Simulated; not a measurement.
# AgCrSe2, PBE with spin-orbit coupling: a self-consistent calculation at fixed positions

Program: an electronic-structure code (development build), plane waves with its own PAW datasets. The cell matches entry 9012116 of the Crystallography Open Database, at 0.985 times its volume per atom.

## Input

Lengths are in Å, energies in eV and positions fractional. Keys for the starting density, mixing and convergence are left out.

```yaml
crystal:
  lattice:
    - [1.835363, 3.178941, 0.0]
    - [-1.835363, 3.178941, 0.0]
    - [-1.835363, 1.059644, 6.971773]
  atoms:
    - { symbol: Ag, position: [0.1518, 0.6964, 0.4554] }
    - { symbol: Cr, position: [0.0, 0.0, 0.0] }
    - { symbol: Se, position: [0.2694, 0.4612, 0.8082] }
    - { symbol: Se, position: [0.7335, 0.533, 0.2005] }
kpoints:
  mp_grid: { grid: [6, 6, 3], shift: [0.0, 0.0, 0.5] }
magnetization:
  noncollinear: true
  spin_orbit: true
scf:
  occupations: { method: fermi_dirac }
hamiltonian:
  pseudopotentials: { kind: paw_fr }
  xc: pbe
basis:
  ecutwfc: 420
```

## Result

- Free energy: -21909.4975 eV per cell, -5477.3744 eV per atom (its zero depends on the PAW datasets)
- Energy extrapolated to zero smearing: -21909.3919 eV per cell
- Valence electrons: 65
- k-points at the start of the run: 34
- Spin: spinor wavefunctions, with every site's spin moment under 0.01 μB

Electrons near each atom are the smooth valence density's integral over a sphere (radii in Å: Ag 1.40, Cr 1.40, Se 1.40). The spheres may overlap, only waves up to 11 Å⁻¹ are summed, and the values aren't ionic charges.

| Atom | Electrons |
|---|---|
| Ag 1 | 18.03 |
| Cr 2 | 13.40 |
| Se 3 | 15.13 |
| Se 4 | 15.12 |

Long-wave Fourier components of the smooth valence density, as its integral over the cell times exp(-iG·r), in electrons:

| h k l | d, Å | Re | Im |
|---|---|---|---|
| 0 0 1 | 6.972 | 5.83 | -5.06 |
| 0 0 2 | 3.486 | 3.50 | 8.39 |
| 0 1 1 | 3.143 | 14.7 | -10.6 |
| 1 1 0 | 3.143 | 14.7 | 10.6 |
| 1 0 0 | 3.143 | 14.7 | -10.6 |
| 0 1 0 | 3.042 | -16.1 | 11.6 |
| 1 1 1 | 3.042 | -16.1 | -11.6 |
| 1 0 -1 | 3.042 | -16.1 | 11.6 |
| 0 1 2 | 2.716 | 17.8 | 6.64 |
| 1 1 -1 | 2.716 | 17.8 | -6.64 |
| 1 0 1 | 2.716 | 17.8 | 6.64 |
| 0 1 -1 | 2.531 | -1.40 | -11.4 |
| 1 0 -2 | 2.531 | -1.40 | -11.4 |
| 1 1 2 | 2.531 | -1.40 | 11.4 |

A later search on this cell and these settings reached a state 280 meV per atom lower, so the state above isn't the ground state.
